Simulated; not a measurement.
# TbPt3, r2SCAN: a self-consistent calculation at fixed positions

Program: an electronic-structure code (development build), plane waves with its own PAW datasets. The cell matches entry 2310231 of the Crystallography Open Database, at 1.013 times its volume per atom.

## Input

Lengths are in Å, energies in eV and positions fractional. Keys for the starting density, mixing and convergence are left out.

```yaml
crystal:
  lattice:
    - [4.10095147, 0.0, 0.0]
    - [0.0, 4.10095147, 0.0]
    - [0.0, 0.0, 4.10095147]
  atoms:
    - { symbol: Tb, position: [0.0, 0.0, 0.0] }
    - { symbol: Pt, position: [0.0, 0.5, 0.5] }
    - { symbol: Pt, position: [0.5, 0.0, 0.5] }
    - { symbol: Pt, position: [0.5, 0.5, 0.0] }
kpoints:
  mp_grid: { grid: [5, 5, 5], shift: [0.5, 0.5, 0.5] }
magnetization:
  spin_polarized: false
scf:
  occupations: { method: fermi_dirac, width: 0.0685 }
  lower_state_search: standard
hamiltonian:
  pseudopotentials: { kind: paw }
  xc: r2scan
basis:
  ecutwfc: 500
```

## Result

- Free energy: -47565.5433 eV per cell, -11891.3858 eV per atom (its zero depends on the PAW datasets)
- Energy extrapolated to zero smearing: -47565.5193 eV per cell
- Valence electrons: 73
- k-points at the start of the run: 63 (the crystal's symmetry wasn't imposed)
- Spin: not polarised

Electrons near each atom are the smooth valence density's integral over a sphere (radii in Å: Tb 1.40, Pt 1.40). The spheres may overlap, only waves up to 11 Å⁻¹ are summed, and the values aren't ionic charges.

| Atom | Electrons |
|---|---|
| Tb 1 | 17.03 |
| Pt 2 | 17.04 |
| Pt 3 | 17.04 |
| Pt 4 | 17.04 |

Long-wave Fourier components of the smooth valence density, as its integral over the cell times exp(-iG·r), in electrons:

| h k l | d, Å | Re | Im |
|---|---|---|---|
| 0 0 1 | 4.101 | 0.51 | 0.00 |
| 0 1 0 | 4.101 | 0.51 | 0.00 |
| 1 0 0 | 4.101 | 0.51 | 0.00 |
| 0 1 1 | 2.900 | 0.70 | 0.00 |
| 0 1 -1 | 2.900 | 0.70 | 0.00 |
| 1 0 1 | 2.900 | 0.70 | 0.00 |
| 1 0 -1 | 2.900 | 0.70 | 0.00 |
| 1 1 0 | 2.900 | 0.70 | 0.00 |
| 1 -1 0 | 2.900 | 0.70 | 0.00 |
| 1 1 1 | 2.368 | 34.2 | 0.00 |
| 1 1 -1 | 2.368 | 34.2 | 0.00 |
| 1 -1 1 | 2.368 | 34.2 | 0.00 |
| 1 -1 -1 | 2.368 | 34.2 | 0.00 |
| 0 0 2 | 2.050 | 27.8 | 0.00 |

This state isn't known to be the ground state.
